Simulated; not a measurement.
# TlCs2F6K, r2SCAN: a self-consistent calculation at fixed positions

Program: an electronic-structure code (development build), plane waves with its own PAW datasets. The cell is a known structure type with other elements put in, at an estimated volume. It was generated, and needn't be a real material.

## Input

Lengths are in Å, energies in eV and positions fractional. Keys for the starting density, mixing and convergence are left out.

```yaml
crystal:
  lattice:
    - [0.0, 4.898182, 4.898182]
    - [4.898182, 0.0, 4.898182]
    - [4.898182, 4.898182, 0.0]
  atoms:
    - { symbol: Tl, position: [0.5, 0.5, 0.5], spin: 0.1 }
    - { symbol: Cs, position: [0.25, 0.25, 0.25], spin: 0.1 }
    - { symbol: Cs, position: [0.75, 0.75, 0.75], spin: 0.1 }
    - { symbol: F, position: [0.77, 0.23, 0.23], spin: 0.1 }
    - { symbol: F, position: [0.23, 0.77, 0.23], spin: 0.1 }
    - { symbol: F, position: [0.23, 0.77, 0.77], spin: 0.1 }
    - { symbol: F, position: [0.77, 0.23, 0.77], spin: 0.1 }
    - { symbol: F, position: [0.23, 0.23, 0.77], spin: 0.1 }
    - { symbol: F, position: [0.77, 0.77, 0.23], spin: 0.1 }
    - { symbol: K, position: [0.0, 0.0, 0.0], spin: 0.1 }
kpoints:
  mp_grid: { grid: [3, 3, 3], shift: [0.0, 0.0, 0.0] }
magnetization:
  spin_polarized: true
scf:
  occupations: { method: fermi_dirac, width: 0.0821 }
hamiltonian:
  pseudopotentials: { kind: paw }
  xc: r2scan
basis:
  ecutwfc: 500
total_charge: -1.0
```

## Result

- Free energy: -29233.8179 eV per cell, -2923.3818 eV per atom (its zero depends on the PAW datasets)
- Energy extrapolated to zero smearing: -29233.7698 eV per cell
- Valence electrons: 83
- k-points at the start of the run: 4
- Spin: collinear, with every site's spin moment under 0.01 μB

Electrons near each atom are the smooth valence density's integral over a sphere (radii in Å: Tl 1.40, Cs 1.40, F 0.96, K 1.40). The spheres may overlap, only waves up to 11 Å⁻¹ are summed, and the values aren't ionic charges.

| Atom | Electrons |
|---|---|
| Tl 1 | 11.02 |
| Cs 2 | 6.68 |
| Cs 3 | 6.68 |
| F 4 | 6.67 |
| F 5 | 6.67 |
| F 6 | 6.67 |
| F 7 | 6.67 |
| F 8 | 6.67 |
| F 9 | 6.67 |
| K 10 | 8.24 |

Long-wave Fourier components of the smooth valence density, as its integral over the cell times exp(-iG·r), in electrons:

| h k l | d, Å | Re | Im |
|---|---|---|---|
| 0 0 1 | 5.656 | 2.04 | 0.00 |
| 0 1 0 | 5.656 | 2.04 | 0.00 |
| 1 0 0 | 5.656 | 2.04 | 0.00 |
| 1 1 1 | 5.656 | 2.04 | 0.00 |
| 0 1 1 | 4.898 | 19.1 | 0.00 |
| 1 0 1 | 4.898 | 19.1 | 0.00 |
| 1 1 0 | 4.898 | 19.1 | 0.00 |
| 0 1 -1 | 3.463 | 10.1 | 0.00 |
| 1 0 -1 | 3.463 | 10.1 | 0.00 |
| 1 1 2 | 3.463 | 10.1 | 0.00 |
| 1 2 1 | 3.463 | 10.1 | 0.00 |
| 1 -1 0 | 3.463 | 10.1 | 0.00 |
| 2 1 1 | 3.463 | 10.1 | 0.00 |
| 0 1 2 | 2.954 | -3.08 | 0.00 |

A later search on this cell and these settings reached a state 2.9 meV per atom lower, so the state above isn't the ground state.
